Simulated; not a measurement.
# Sm2S4, HSE06: a self-consistent calculation at fixed positions

Program: an electronic-structure code (development build), plane waves with its own PAW datasets. The cell is a known structure type with other elements put in, at an estimated volume. It was generated, and needn't be a real material.

## Input

Lengths are in Å, energies in eV and positions fractional. Keys for the starting density, mixing and convergence are left out.

```yaml
crystal:
  lattice:
    - [0.0, 3.96557336, 3.96557336]
    - [3.96557336, 0.0, 3.96557336]
    - [3.96557336, 3.96557336, 0.0]
  atoms:
    - { symbol: Sm, position: [0.0, 0.0, 0.0], spin: 5.0 }
    - { symbol: Sm, position: [0.25, 0.25, 0.25], spin: 5.0 }
    - { symbol: S, position: [0.625, 0.625, 0.625] }
    - { symbol: S, position: [0.125, 0.625, 0.625] }
    - { symbol: S, position: [0.625, 0.625, 0.125] }
    - { symbol: S, position: [0.625, 0.125, 0.625] }
kpoints:
  mp_grid: { grid: [2, 2, 2], shift: [0, 0, 0] }
magnetization:
  spin_polarized: true
scf:
  occupations: { method: fermi_dirac }
hamiltonian:
  pseudopotentials: { kind: paw }
  xc: hse06
basis:
  ecutwfc: 420
```

## Result

The hybrid ran on the mesh above. Its free energy and density were then corrected to a 4×4×4 mesh, by adding the change that a PBE run showed between the two meshes.

- Free energy: -20106.0873 eV per cell, -3351.0146 eV per atom (its zero depends on the PAW datasets)
- Valence electrons: 56
- Spin: collinear
- Total spin moment of the cell: about 11.8 μB

Electrons near each atom are the smooth valence density's integral over a sphere (radii in Å: Sm 1.40, S 1.32). The spheres may overlap, only waves up to 11 Å⁻¹ are summed, and the values aren't ionic charges. The spin moments are the program's own, from other spheres that don't overlap.

| Atom | Electrons | Spin moment, μB |
|---|---|---|
| Sm 1 | 13.76 | 6.01 |
| Sm 2 | 13.76 | 6.01 |
| S 3 | 5.20 | -0.05 |
| S 4 | 5.20 | -0.05 |
| S 5 | 5.20 | -0.05 |
| S 6 | 5.20 | -0.05 |

Long-wave Fourier components of the smooth valence density, as its integral over the cell times exp(-iG·r), in electrons:

| h k l | d, Å | Re | Im |
|---|---|---|---|
| 0 0 1 | 4.579 | 5.80 | -5.80 |
| 0 1 0 | 4.579 | 5.80 | -5.80 |
| 1 0 0 | 4.579 | 5.80 | -5.80 |
| 1 1 1 | 4.579 | 5.80 | 5.80 |
| 0 1 -1 | 2.804 | 16.3 | 0.00 |
| 1 0 -1 | 2.804 | 16.3 | 0.00 |
| 1 1 2 | 2.804 | 16.3 | 0.00 |
| 1 2 1 | 2.804 | 16.3 | 0.00 |
| 1 -1 0 | 2.804 | 16.3 | 0.00 |
| 2 1 1 | 2.804 | 16.3 | 0.00 |
| 0 1 2 | 2.391 | 9.24 | 9.24 |
| 0 2 1 | 2.391 | 9.24 | 9.24 |
| 1 0 2 | 2.391 | 9.24 | 9.24 |
| 1 1 -1 | 2.391 | 9.24 | -9.24 |

This state isn't known to be the ground state. A hybrid can settle in a wrong state on a partly filled d or f shell, so these values are doubtful.
